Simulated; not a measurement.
# OsF6Ce, a composed functional +U: a self-consistent calculation at fixed positions

Program: an electronic-structure code (development build), plane waves with its own PAW datasets. The cell is a known structure type with other elements put in, then strained and with its atoms displaced. It was generated, and needn't be a real material.

## Input

Lengths are in Å, energies in eV and positions fractional. Keys for the starting density, mixing and convergence are left out.

```yaml
crystal:
  lattice:
    - [5.060086, -0.008883, 0.000418]
    - [-0.641258, 5.011616, -0.011688]
    - [-0.630775, -0.726104, 4.966638]
  atoms:
    - { symbol: Os, position: [0.014453, 0.002236, 0.002612] }
    - { symbol: F, position: [0.709501, 0.788441, 0.081566] }
    - { symbol: F, position: [0.099706, 0.714805, 0.786016] }
    - { symbol: F, position: [0.785008, 0.103508, 0.732973] }
    - { symbol: F, position: [0.301149, 0.213326, 0.900545] }
    - { symbol: F, position: [0.898652, 0.284225, 0.200617] }
    - { symbol: F, position: [0.20094, 0.88977, 0.260503] }
    - { symbol: Ce, position: [0.504016, 0.503238, 0.49373] }
kpoints:
  mp_grid: { grid: [4, 4, 4], shift: [0.0, 0.5, 0.0] }
magnetization:
  spin_polarized: false
scf:
  occupations: { method: fermi_dirac }
hamiltonian:
  pseudopotentials: { kind: paw }
  xc: { exchange: { pbe: 0.39, b88: 0.61 }, correlation: pbesol }
  hubbard:
    projectors: all-electron-ortho-atomic
    sites:
      - { species: Ce, l: f, u_eff: 2.73 }
      - { species: Os, l: d, u_eff: 0.75 }
basis:
  ecutwfc: 420
```

## Result

- Free energy: -22886.6111 eV per cell, -2860.8264 eV per atom (its zero depends on the PAW datasets)
- Energy extrapolated to zero smearing: -22886.4319 eV per cell
- Valence electrons: 70
- k-points at the start of the run: 32
- Spin: not polarised

Electrons near each atom are the smooth valence density's integral over a sphere (radii in Å: Os 1.40, F 0.96, Ce 1.40). The spheres may overlap, only waves up to 11 Å⁻¹ are summed, and the values aren't ionic charges.

| Atom | Electrons |
|---|---|
| Os 1 | 16.94 |
| F 2 | 6.78 |
| F 3 | 6.81 |
| F 4 | 6.80 |
| F 5 | 6.79 |
| F 6 | 6.81 |
| F 7 | 6.91 |
| Ce 8 | 9.12 |

Eigenvalues of the Hubbard occupation matrices (for one spin):

- Os 1 5d: 0.32 0.33 0.70 0.75 0.90
- Ce 8 4f: 0.00 0.00 0.00 0.00 0.00 0.01 0.75

Long-wave Fourier components of the smooth valence density, as its integral over the cell times exp(-iG·r), in electrons:

| h k l | d, Å | Re | Im |
|---|---|---|---|
| 1 0 0 | 4.966 | 14.7 | -0.57 |
| 0 0 1 | 4.965 | 17.9 | 0.25 |
| 0 1 0 | 4.956 | 15.0 | 0.14 |
| 1 -1 0 | 3.798 | 13.7 | -1.24 |
| 0 1 -1 | 3.798 | 15.5 | -0.56 |
| 1 0 -1 | 3.793 | 14.9 | 0.03 |
| 1 0 1 | 3.284 | 15.9 | -1.20 |
| 1 1 0 | 3.276 | 17.3 | -0.17 |
| 0 1 1 | 3.275 | 18.1 | -0.01 |
| 1 -1 1 | 3.021 | 10.4 | -0.95 |
| 1 1 -1 | 3.013 | 11.9 | 0.31 |
| 1 -1 -1 | 3.012 | 10.5 | -0.35 |
| 1 1 1 | 2.521 | -19.0 | -1.95 |
| 2 0 0 | 2.483 | -3.03 | -1.67 |

This state isn't known to be the ground state.
